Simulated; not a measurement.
# Cd2C2O6, r2SCAN: a self-consistent calculation at fixed positions

Program: an electronic-structure code (development build), plane waves with its own PAW datasets. The cell matches entry 9010218 of the Crystallography Open Database, at 0.987 times its volume per atom.

## Input

Lengths are in Å, energies in eV and positions fractional. Keys for the starting density, mixing and convergence are left out.

```yaml
crystal:
  lattice:
    - [2.449546, 4.242736, 0.0]
    - [-2.449546, 4.242736, 0.0]
    - [0.0, -2.828488, 5.408078]
  atoms:
    - { symbol: Cd, position: [0.0, 0.0, 0.0] }
    - { symbol: Cd, position: [0.5, 0.5, 0.5] }
    - { symbol: C, position: [0.25, 0.25, 0.75] }
    - { symbol: C, position: [0.75, 0.75, 0.25] }
    - { symbol: O, position: [0.51, 0.99, 0.75] }
    - { symbol: O, position: [0.25, 0.51, 0.75] }
    - { symbol: O, position: [0.99, 0.25, 0.75] }
    - { symbol: O, position: [0.49, 0.01, 0.25] }
    - { symbol: O, position: [0.75, 0.49, 0.25] }
    - { symbol: O, position: [0.01, 0.75, 0.25] }
kpoints:
  mp_grid: { grid: [5, 5, 4], shift: [0.5, 0.5, 0.0] }
magnetization:
  spin_polarized: false
scf:
  occupations: { method: fermi_dirac }
  lower_state_search: "off"
hamiltonian:
  pseudopotentials: { kind: paw }
  xc: r2scan
basis:
  ecutwfc: 500
```

## Result

- Free energy: -20450.6282 eV per cell, -2045.0628 eV per atom (its zero depends on the PAW datasets)
- Energy extrapolated to zero smearing: -20450.6282 eV per cell
- Valence electrons: 84
- k-points at the start of the run: 33
- Spin: not polarised

Electrons near each atom are the smooth valence density's integral over a sphere (radii in Å: Cd 1.40, C 1.06, O 0.95). The spheres may overlap, only waves up to 11 Å⁻¹ are summed, and the values aren't ionic charges.

| Atom | Electrons |
|---|---|
| Cd 1 | 18.64 |
| Cd 2 | 18.64 |
| C 3 | 6.09 |
| C 4 | 6.09 |
| O 5 | 6.01 |
| O 6 | 6.01 |
| O 7 | 6.01 |
| O 8 | 6.01 |
| O 9 | 6.01 |
| O 10 | 6.01 |

Long-wave Fourier components of the smooth valence density, as its integral over the cell times exp(-iG·r), in electrons:

| h k l | d, Å | Re | Im |
|---|---|---|---|
| 0 1 -1 | 3.760 | 16.7 | 0.00 |
| 1 0 -1 | 3.760 | 16.7 | 0.00 |
| 1 1 0 | 3.760 | 16.7 | 0.00 |
| 1 1 -2 | 2.932 | 38.0 | 0.00 |
| 0 1 1 | 2.932 | 38.0 | 0.00 |
| 1 0 1 | 2.932 | 38.0 | 0.00 |
| 0 0 2 | 2.704 | -3.64 | 0.00 |
| 1 -1 0 | 2.450 | 17.5 | 0.00 |
| 1 2 -1 | 2.450 | 17.5 | 0.00 |
| 2 1 -1 | 2.450 | 17.5 | 0.00 |
| 1 -1 1 | 2.231 | -14.8 | 0.00 |
| 1 -1 -1 | 2.231 | 14.8 | 0.00 |
| 1 2 -2 | 2.231 | 14.8 | 0.00 |
| 2 1 -2 | 2.231 | -14.8 | 0.00 |

This state isn't known to be the ground state.
